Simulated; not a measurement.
# Pt2, PBE: a self-consistent calculation at fixed positions

Program: an electronic-structure code (development build), plane waves with its own PAW datasets. The system is an isolated atom, molecule or cluster in a periodic box.

## Input

Lengths are in Å, energies in eV and positions fractional. Keys for the starting density, mixing and convergence are left out.

```yaml
crystal:
  lattice:
    - [8.639338, 0.0, 0.0]
    - [0.0, 11.846815, 0.0]
    - [0.0, 0.0, 9.234815]
  atoms:
    - { symbol: Pt, position: [0.540624, 0.88703, 0.523319] }
    - { symbol: Pt, position: [0.626948, 0.114873, 0.270545] }
kpoints:
  mp_grid: { grid: [1, 1, 1], shift: [0.0, 0.0, 0.0] }
magnetization:
  spin_polarized: false
scf:
  occupations: { method: fermi_dirac }
  lower_state_search: "off"
hamiltonian:
  pseudopotentials: { kind: paw }
  xc: pbe
basis:
  ecutwfc: 420
```

## Result

- Free energy: -25035.8256 eV per cell, -12517.9128 eV per atom (its zero depends on the PAW datasets)
- Energy extrapolated to zero smearing: -25035.5206 eV per cell
- Valence electrons: 36
- k-points at the start of the run: 1
- Spin: not polarised

Electrons near each atom are the smooth valence density's integral over a sphere (radii in Å: Pt 1.40). The spheres may overlap, only waves up to 11 Å⁻¹ are summed, and the values aren't ionic charges.

| Atom | Electrons |
|---|---|
| Pt 1 | 16.44 |
| Pt 2 | 16.44 |

Long-wave Fourier components of the smooth valence density, as its integral over the cell times exp(-iG·r), in electrons:

| h k l | d, Å | Re | Im |
|---|---|---|---|
| 0 1 0 | 11.847 | 26.3 | -0.16 |
| 0 0 1 | 9.235 | -19.0 | -14.4 |
| 1 0 0 | 8.639 | -28.0 | 16.3 |
| 0 1 1 | 7.283 | -26.1 | -19.5 |
| 0 1 -1 | 7.283 | -1.73 | 1.32 |
| 1 1 0 | 6.980 | -15.5 | 9.12 |
| 1 -1 0 | 6.980 | -25.4 | 14.6 |
| 1 0 1 | 6.309 | 27.3 | 3.32 |
| 1 0 -1 | 6.309 | 5.97 | -14.3 |
| 0 2 0 | 5.923 | 4.48 | -0.05 |
| 1 1 1 | 5.569 | 29.9 | 3.45 |
| 1 1 -1 | 5.569 | -2.37 | 5.76 |
| 1 -1 1 | 5.569 | 10.0 | 1.28 |
| 1 -1 -1 | 5.569 | 11.3 | -26.5 |

This state isn't known to be the ground state.
